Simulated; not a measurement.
# Ag2S4Ni2, a composed functional: a self-consistent calculation at fixed positions

Program: an electronic-structure code (development build), plane waves with its own PAW datasets. The cell is a known structure type with other elements put in, at an estimated volume. It was generated, and needn't be a real material.

## Input

Lengths are in Å, energies in eV and positions fractional. Keys for the starting density, mixing and convergence are left out.

```yaml
crystal:
  lattice:
    - [0.0, 5.712096, 0.0]
    - [5.712096, 0.0, 0.0]
    - [2.856048, 2.856048, -5.197401]
  atoms:
    - { symbol: Ag, position: [0.0, 0.0, 0.0] }
    - { symbol: Ag, position: [0.75, 0.25, 0.5] }
    - { symbol: S, position: [0.375, 0.415, 0.75] }
    - { symbol: S, position: [0.585, 0.125, 0.25] }
    - { symbol: S, position: [0.875, 0.835, 0.75] }
    - { symbol: S, position: [0.165, 0.625, 0.25] }
    - { symbol: Ni, position: [0.5, 0.5, 0.0] }
    - { symbol: Ni, position: [0.25, 0.75, 0.5] }
kpoints:
  mp_grid: { grid: [4, 4, 4], shift: [0.0, 0.0, 0.5] }
magnetization:
  spin_polarized: false
scf:
  occupations: { method: fermi_dirac }
  lower_state_search: "off"
hamiltonian:
  pseudopotentials: { kind: paw }
  xc: { exchange: { rpbe: 0.45, rpw86: 0.55 }, correlation: pbe }
basis:
  ecutwfc: 420
```

## Result

- Free energy: -30600.0381 eV per cell, -3825.0048 eV per atom (its zero depends on the PAW datasets)
- Energy extrapolated to zero smearing: -30599.9052 eV per cell
- Valence electrons: 98
- k-points at the start of the run: 11
- Spin: not polarised

Electrons near each atom are the smooth valence density's integral over a sphere (radii in Å: Ag 1.40, S 1.32, Ni 1.38). The spheres may overlap, only waves up to 11 Å⁻¹ are summed, and the values aren't ionic charges.

| Atom | Electrons |
|---|---|
| Ag 1 | 18.01 |
| Ag 2 | 18.01 |
| S 3 | 5.31 |
| S 4 | 5.31 |
| S 5 | 5.31 |
| S 6 | 5.31 |
| Ni 7 | 17.67 |
| Ni 8 | 17.67 |

Long-wave Fourier components of the smooth valence density, as its integral over the cell times exp(-iG·r), in electrons:

| h k l | d, Å | Re | Im |
|---|---|---|---|
| 0 1 0 | 5.006 | -1.44 | 1.44 |
| 0 1 1 | 5.006 | -1.44 | -1.44 |
| 1 0 0 | 5.006 | -1.44 | -1.44 |
| 1 0 1 | 5.006 | -1.44 | 1.44 |
| 1 1 0 | 3.189 | 54.1 | 11.1 |
| 1 1 2 | 3.189 | 54.1 | -11.1 |
| 1 -1 1 | 3.189 | 54.1 | 11.1 |
| 1 -1 -1 | 3.189 | 54.1 | -11.1 |
| 0 1 2 | 2.962 | -0.02 | 0.02 |
| 0 1 -1 | 2.962 | -0.02 | -0.02 |
| 1 0 2 | 2.962 | -0.02 | -0.02 |
| 1 0 -1 | 2.962 | -0.02 | 0.02 |
| 0 2 1 | 2.856 | 41.9 | 0.00 |
| 2 0 1 | 2.856 | 41.9 | 0.00 |

This state isn't known to be the ground state.
